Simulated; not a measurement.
# ZnCa2N2, a composed functional: a self-consistent calculation at fixed positions

Program: an electronic-structure code (development build), plane waves with its own PAW datasets. The cell is strained, with displaced atoms. It was generated, and needn't be a real material.

## Input

Lengths are in Å, energies in eV and positions fractional. Keys for the starting density, mixing and convergence are left out.

```yaml
crystal:
  lattice:
    - [-0.000661, 3.622052, -0.001111]
    - [3.643142, -0.000661, -0.003513]
    - [1.827445, 1.812658, -6.432989]
  atoms:
    - { symbol: Zn, position: [0.016173, 0.002215, 0.999671] }
    - { symbol: Ca, position: [0.345395, 0.3428, 0.322707] }
    - { symbol: Ca, position: [0.661761, 0.641666, 0.686664] }
    - { symbol: "N", position: [0.144348, 0.15915, 0.716742] }
    - { symbol: "N", position: [0.842292, 0.846452, 0.288342] }
kpoints:
  mp_grid: { grid: [3, 3, 2], shift: [0, 0, 0] }
magnetization:
  spin_polarized: false
scf:
  occupations: { method: fermi_dirac, width: 0.0311 }
hamiltonian:
  pseudopotentials: { kind: paw }
  xc: { preset: r2scan0, exx: 0.241 }
basis:
  ecutwfc: 500
```

## Result

The hybrid ran on the mesh above. Its free energy and density were then corrected to a 5×5×3 mesh, by adding the change that an r2SCAN run showed between the two meshes.

- Free energy: -7740.1079 eV per cell, -1548.0216 eV per atom (its zero depends on the PAW datasets)
- Valence electrons: 42
- k-points at the start of the run: 10
- Spin: not polarised

Electrons near each atom are the smooth valence density's integral over a sphere (radii in Å: Zn 1.40, Ca 1.40, N 1.02). The spheres may overlap, only waves up to 11 Å⁻¹ are summed, and the values aren't ionic charges.

| Atom | Electrons |
|---|---|
| Zn 1 | 11.98 |
| Ca 2 | 8.48 |
| Ca 3 | 8.49 |
| N 4 | 4.84 |
| N 5 | 4.80 |

Long-wave Fourier components of the smooth valence density, as the integral over the cell of the density times exp(-iG·r), in electrons:

| h k l | d, Å | Re | Im |
|---|---|---|---|
| 0 0 1 | 6.431 | 1.64 | 0.26 |
| 0 1 1 | 3.507 | 8.47 | -0.41 |
| 0 1 0 | 3.503 | 6.14 | -0.57 |
| 1 0 1 | 3.487 | 7.62 | -0.41 |
| 1 0 0 | 3.486 | 6.86 | -0.57 |
| 0 0 2 | 3.215 | -6.17 | 0.72 |
| 0 1 2 | 2.779 | 12.9 | 0.10 |
| 0 1 -1 | 2.773 | 12.2 | 0.69 |
| 1 0 2 | 2.768 | 12.7 | -1.68 |
| 1 0 -1 | 2.766 | 12.4 | -1.11 |
| 1 -1 0 | 2.569 | 23.2 | -1.00 |
| 1 1 1 | 2.568 | 23.2 | -0.86 |
| 1 -1 -1 | 2.386 | 2.01 | -0.57 |
| 1 1 2 | 2.386 | 2.46 | -0.66 |

This state isn't known to be the ground state.
